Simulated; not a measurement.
# WCu2Se4, r2SCAN: a self-consistent calculation at fixed positions

Program: an electronic-structure code (development build), plane waves with its own PAW datasets. The cell is a known structure type with other elements put in, at an estimated volume. It was generated, and needn't be a real material.

## Input

Lengths are in Å, energies in eV and positions fractional. Keys for the starting density, mixing and convergence are left out.

```yaml
crystal:
  lattice:
    - [0.0, 5.657899, 0.0]
    - [5.657899, 0.0, 0.0]
    - [2.828949, 2.828949, -5.231884]
  atoms:
    - { symbol: W, position: [0.0, 0.0, 0.0] }
    - { symbol: Cu, position: [0.0, 0.5, 0.0] }
    - { symbol: Cu, position: [0.5, 0.0, 0.0] }
    - { symbol: Se, position: [0.357, 0.357, 0.7622] }
    - { symbol: Se, position: [0.643, 0.1192, 0.2378] }
    - { symbol: Se, position: [0.8808, 0.8808, 0.7622] }
    - { symbol: Se, position: [0.1192, 0.643, 0.2378] }
kpoints:
  mp_grid: { grid: [4, 4, 4], shift: [0.0, 0.0, 0.5] }
magnetization:
  spin_polarized: false
scf:
  occupations: { method: fermi_dirac, width: 0.1041 }
  lower_state_search: "off"
hamiltonian:
  pseudopotentials: { kind: paw }
  xc: r2scan
basis:
  ecutwfc: 500
```

## Result

- Free energy: -45574.4744 eV per cell, -6510.6392 eV per atom (its zero depends on the PAW datasets)
- Energy extrapolated to zero smearing: -45574.4738 eV per cell
- Valence electrons: 116
- k-points at the start of the run: 11
- Spin: not polarised

Electrons near each atom are the smooth valence density's integral over a sphere (radii in Å: W 1.40, Cu 1.40, Se 1.40). The spheres may overlap, only waves up to 11 Å⁻¹ are summed, and the values aren't ionic charges.

| Atom | Electrons |
|---|---|
| W 1 | 12.95 |
| Cu 2 | 18.83 |
| Cu 3 | 18.83 |
| Se 4 | 15.30 |
| Se 5 | 15.30 |
| Se 6 | 15.30 |
| Se 7 | 15.30 |

Long-wave Fourier components of the smooth valence density, as its integral over the cell times exp(-iG·r), in electrons:

| h k l | d, Å | Re | Im |
|---|---|---|---|
| 0 0 1 | 5.232 | 49.6 | 0.00 |
| 0 1 0 | 4.977 | 13.7 | 0.00 |
| 0 1 1 | 4.977 | 13.7 | 0.00 |
| 1 0 0 | 4.977 | 13.7 | 0.00 |
| 1 0 1 | 4.977 | 13.7 | 0.00 |
| 1 -1 0 | 4.001 | -22.5 | 0.00 |
| 1 1 1 | 4.001 | -22.5 | 0.00 |
| 1 1 0 | 3.178 | -22.1 | 44.7 |
| 1 -1 1 | 3.178 | -22.1 | 44.7 |
| 1 -1 -1 | 3.178 | -22.1 | -44.7 |
| 1 1 2 | 3.178 | -22.1 | -44.7 |
| 0 1 2 | 2.969 | 5.14 | 0.00 |
| 0 1 -1 | 2.969 | 5.14 | 0.00 |
| 1 0 2 | 2.969 | 5.14 | 0.00 |

This state isn't known to be the ground state.
